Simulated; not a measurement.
# BaMn2O3, LDA with spin-orbit coupling: a self-consistent calculation at fixed positions

Program: an electronic-structure code (development build), plane waves with its own PAW datasets. The cell is strained, with displaced atoms. It was generated, and needn't be a real material.

## Input

Lengths are in Å, energies in eV and positions fractional. Keys for the starting density, mixing and convergence are left out.

```yaml
crystal:
  lattice:
    - [0.076823, -0.050646, 3.541329]
    - [0.04877, -4.572074, 0.062523]
    - [5.69641, 2.250373, -1.683329]
  atoms:
    - { symbol: Ba, position: [0.474222, 0.972007, 0.964158] }
    - { symbol: Mn, position: [0.207965, 0.681822, 0.358284], spin: 4.5, spin_axis: [0.8968, 0.35428, -0.26501] }
    - { symbol: Mn, position: [0.861478, 0.297864, 0.640711], spin: 4.5, spin_axis: [0.8968, 0.35428, -0.26501] }
    - { symbol: O, position: [0.229925, 0.1975, 0.409766] }
    - { symbol: O, position: [0.811332, 0.795379, 0.608664] }
    - { symbol: O, position: [0.961127, 0.461259, 0.017084] }
kpoints:
  mp_grid: { grid: [5, 4, 3], shift: [0.0, 0.5, 0.0] }
magnetization:
  noncollinear: true
  spin_orbit: true
scf:
  occupations: { method: methfessel_paxton, width: 0.0175 }
hamiltonian:
  pseudopotentials: { kind: paw_fr }
  xc: lda
basis:
  ecutwfc: 420
```

## Result

- Free energy: -15133.8881 eV per cell, -2522.3147 eV per atom (its zero depends on the PAW datasets)
- Energy extrapolated to zero smearing: -15133.8881 eV per cell
- Valence electrons: 58
- k-points at the start of the run: 60
- Spin: spinor wavefunctions
- Total spin moment of the cell: about (0.0, 0.0, 0.0) μB

Electrons near each atom are the smooth valence density's integral over a sphere (radii in Å: Ba 1.40, Mn 1.40, O 0.95). The spheres may overlap, only waves up to 11 Å⁻¹ are summed, and the values aren't ionic charges. The spin moments are the program's own, under a smooth weight round each atom that overlaps its neighbours', so an atom can show some of a neighbour's spin and they needn't add up to the total.

| Atom | Electrons | Spin moment (x, y, z), μB |
|---|---|---|
| Ba 1 | 7.39 | 0.00, 0.00, 0.00 |
| Mn 2 | 14.09 | 0.08, -4.01, -0.04 |
| Mn 3 | 14.07 | -0.06, 4.01, 0.04 |
| O 4 | 5.54 | 0.00, 0.09, 0.00 |
| O 5 | 5.56 | 0.00, -0.02, 0.00 |
| O 6 | 5.57 | 0.00, -0.09, 0.00 |

Long-wave Fourier components of the smooth valence density, as its integral over the cell times exp(-iG·r), in electrons:

| h k l | d, Å | Re | Im |
|---|---|---|---|
| 0 0 1 | 5.754 | -13.3 | 1.46 |
| 0 1 0 | 4.277 | -5.07 | -0.80 |
| 0 1 -1 | 4.218 | -8.20 | -2.57 |
| 1 0 0 | 3.422 | 13.0 | -2.05 |
| 1 0 -1 | 3.343 | 12.3 | -0.22 |
| 0 1 1 | 2.968 | 10.9 | 2.27 |
| 0 1 -2 | 2.909 | 12.0 | -2.68 |
| 0 0 2 | 2.877 | 5.83 | 0.09 |
| 1 1 -1 | 2.835 | -17.7 | -0.07 |
| 1 -1 0 | 2.761 | -17.5 | 4.19 |
| 1 0 1 | 2.657 | -23.0 | 4.75 |
| 1 1 0 | 2.591 | -0.35 | -3.92 |
| 1 0 -2 | 2.548 | -22.8 | 6.50 |
| 1 -1 1 | 2.510 | -3.05 | -1.40 |

This state isn't known to be the ground state.
